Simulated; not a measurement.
# CH4, r2SCAN: a self-consistent calculation at fixed positions

Program: an electronic-structure code (development build), plane waves with its own PAW datasets. The system is an isolated atom, molecule or cluster in a periodic box.

## Input

Lengths are in Å, energies in eV and positions fractional. Keys for the starting density, mixing and convergence are left out.

```yaml
crystal:
  lattice:
    - [13.646437, 0.0, 0.0]
    - [0.0, 13.516701, 0.0]
    - [0.0, 0.0, 13.554097]
  atoms:
    - { symbol: C, position: [0.492722046, 0.480142617, 0.511317161] }
    - { symbol: H, position: [0.439228934, 0.447541778, 0.55777872] }
    - { symbol: H, position: [0.470796433, 0.55655526, 0.489156116] }
    - { symbol: H, position: [0.560771066, 0.484246464, 0.545235415] }
    - { symbol: H, position: [0.493508988, 0.44344474, 0.44222128] }
kpoints:
  mp_grid: { grid: [1, 1, 1], shift: [0.0, 0.0, 0.0] }
magnetization:
  spin_polarized: false
scf:
  occupations: { method: gaussian, width: 0.0639 }
  lower_state_search: "off"
hamiltonian:
  pseudopotentials: { kind: paw }
  xc: r2scan
basis:
  ecutwfc: 500
```

## Result

- Free energy: -316.5683 eV per cell, -63.3137 eV per atom (its zero depends on the PAW datasets)
- Energy extrapolated to zero smearing: -316.5683 eV per cell
- Valence electrons: 8
- k-points at the start of the run: 1
- Spin: not polarised

Electrons near each atom are the smooth valence density's integral over a sphere (radii in Å: C 1.06, H 0.66). The spheres may overlap, only waves up to 11 Å⁻¹ are summed, and the values aren't ionic charges.

| Atom | Electrons |
|---|---|
| C 1 | 4.70 |
| H 2 | 0.91 |
| H 3 | 0.85 |
| H 4 | 0.94 |
| H 5 | 0.91 |

Long-wave Fourier components of the smooth valence density, as its integral over the cell times exp(-iG·r), in electrons:

| h k l | d, Å | Re | Im |
|---|---|---|---|
| 1 0 0 | 13.646 | -7.66 | -0.40 |
| 0 0 1 | 13.554 | -7.64 | 0.49 |
| 0 1 0 | 13.517 | -7.61 | -0.90 |
| 1 0 1 | 9.617 | 7.34 | -0.06 |
| 1 0 -1 | 9.617 | 7.31 | 0.81 |
| 1 1 0 | 9.603 | 7.23 | 1.21 |
| 1 -1 0 | 9.603 | 7.33 | -0.50 |
| 0 1 1 | 9.571 | 7.34 | 0.36 |
| 0 1 -1 | 9.571 | 7.20 | 1.31 |
| 1 1 1 | 7.836 | -6.99 | -0.73 |
| 1 1 -1 | 7.836 | -6.85 | -1.54 |
| 1 -1 1 | 7.836 | -6.96 | 0.91 |
| 1 -1 -1 | 7.836 | -7.05 | 0.00 |
| 2 0 0 | 6.823 | 6.73 | 0.73 |

This state isn't known to be the ground state.
